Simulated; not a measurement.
# TbSe, a composed functional: a self-consistent calculation at fixed positions

Program: an electronic-structure code (development build), plane waves with its own PAW datasets. The cell matches entry 9008739 of the Crystallography Open Database, at 1.022 times its volume per atom.

## Input

Lengths are in Å, energies in eV and positions fractional. Keys for the starting density, mixing and convergence are left out.

```yaml
crystal:
  lattice:
    - [0.0, 2.891147, 2.891147]
    - [2.891147, 0.0, 2.891147]
    - [2.891147, 2.891147, 0.0]
  atoms:
    - { symbol: Tb, position: [0.0, 0.0, 0.0] }
    - { symbol: Se, position: [0.5, 0.5, 0.5] }
kpoints:
  mp_grid: { grid: [3, 3, 3], shift: [0, 0, 0] }
magnetization:
  spin_polarized: false
scf:
  occupations: { method: fermi_dirac, width: 0.0183 }
hamiltonian:
  pseudopotentials: { kind: paw }
  xc:
    exchange: pbe
    correlation: pbe
    exx: { coeff: 0.492, omega: 0.296 }
basis:
  ecutwfc: 420
```

## Result

The hybrid ran on the mesh above. Its free energy and density were then corrected to a 5×5×5 mesh, by adding the change that a PBE run showed between the two meshes.

- Free energy: -15415.9409 eV per cell, -7707.9705 eV per atom (its zero depends on the PAW datasets)
- Valence electrons: 35
- Spin: not polarised

Electrons near each atom are the smooth valence density's integral over a sphere (radii in Å: Tb 1.40, Se 1.40). The spheres may overlap, only waves up to 11 Å⁻¹ are summed, and the values aren't ionic charges.

| Atom | Electrons |
|---|---|
| Tb 1 | 16.65 |
| Se 2 | 15.24 |

Long-wave Fourier components of the smooth valence density, as its integral over the cell times exp(-iG·r), in electrons:

| h k l | d, Å | Re | Im |
|---|---|---|---|
| 0 1 0 | 3.338 | 0.74 | 0.00 |
| 1 0 0 | 3.338 | 0.68 | 0.00 |
| 1 1 1 | 3.338 | 0.73 | 0.00 |
| 0 0 1 | 3.338 | 0.74 | 0.00 |
| 0 1 1 | 2.891 | 21.8 | 0.00 |
| 1 0 1 | 2.891 | 21.7 | 0.00 |
| 1 1 0 | 2.891 | 21.7 | 0.00 |
| 0 1 -1 | 2.044 | 15.8 | 0.00 |
| 1 0 -1 | 2.044 | 15.8 | 0.00 |
| 1 1 2 | 2.044 | 15.8 | 0.00 |
| 1 2 1 | 2.044 | 15.8 | 0.00 |
| 1 -1 0 | 2.044 | 15.8 | 0.00 |
| 2 1 1 | 2.044 | 15.8 | 0.00 |
| 0 1 2 | 1.743 | -0.45 | 0.00 |

A later search on this cell and these settings reached a state 315 meV per atom lower, so the state above isn't the ground state.
